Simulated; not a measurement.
# Al2Si2Mg, r2SCAN: a self-consistent calculation at fixed positions

Program: an electronic-structure code (development build), plane waves with its own PAW datasets. The cell is a known structure type with other elements put in, then strained and with its atoms displaced. It was generated, and needn't be a real material.

## Input

Lengths are in Å, energies in eV and positions fractional. Keys for the starting density, mixing and convergence are left out.

```yaml
crystal:
  lattice:
    - [3.668691, -0.074522, -0.094472]
    - [-1.898884, 3.318348, 0.13416]
    - [-0.162732, 0.172893, 6.641677]
  atoms:
    - { symbol: Al, position: [0.323237, 0.68084, 0.37468] }
    - { symbol: Al, position: [0.703355, 0.341187, 0.598003] }
    - { symbol: Si, position: [0.279277, 0.613249, 0.729307] }
    - { symbol: Si, position: [0.697774, 0.347805, 0.27085] }
    - { symbol: Mg, position: [0.978267, 0.035612, 0.98855] }
kpoints:
  mp_grid: { grid: [6, 6, 3], shift: [0.0, 0.5, 0.5] }
magnetization:
  spin_polarized: false
scf:
  occupations: { method: cold, width: 0.0129 }
  lower_state_search: "off"
hamiltonian:
  pseudopotentials: { kind: paw }
  xc: r2scan
basis:
  ecutwfc: 500
```

## Result

- Free energy: -4281.9026 eV per cell, -856.3805 eV per atom (its zero depends on the PAW datasets)
- Energy extrapolated to zero smearing: -4281.9025 eV per cell
- Valence electrons: 24
- k-points at the start of the run: 54
- Spin: not polarised

Electrons near each atom are the smooth valence density's integral over a sphere (radii in Å: Al 1.40, Si 1.40, Mg 1.40). The spheres may overlap, only waves up to 11 Å⁻¹ are summed, and the values aren't ionic charges.

| Atom | Electrons |
|---|---|
| Al 1 | 2.93 |
| Al 2 | 3.01 |
| Si 3 | 3.97 |
| Si 4 | 4.08 |
| Mg 5 | 8.92 |

Long-wave Fourier components of the smooth valence density, as its integral over the cell times exp(-iG·r), in electrons:

| h k l | d, Å | Re | Im |
|---|---|---|---|
| 0 0 1 | 6.629 | 4.87 | 0.39 |
| 0 0 2 | 3.314 | 4.57 | 1.13 |
| 0 1 0 | 3.276 | 4.36 | -1.88 |
| 1 -1 0 | 3.251 | 4.24 | 2.71 |
| 1 0 0 | 3.147 | 6.07 | 0.98 |
| 1 -1 -1 | 3.001 | 8.99 | 1.91 |
| 0 1 1 | 2.998 | 6.53 | -1.24 |
| 0 1 -1 | 2.879 | 8.21 | -1.78 |
| 1 0 -1 | 2.862 | 5.70 | 0.14 |
| 1 -1 1 | 2.843 | 5.61 | 3.08 |
| 1 0 1 | 2.824 | 8.37 | 1.59 |
| 1 -1 -2 | 2.405 | 6.54 | 1.35 |
| 0 1 2 | 2.392 | 6.98 | -0.41 |
| 1 0 -2 | 2.302 | 6.52 | 0.02 |

This state isn't known to be the ground state.
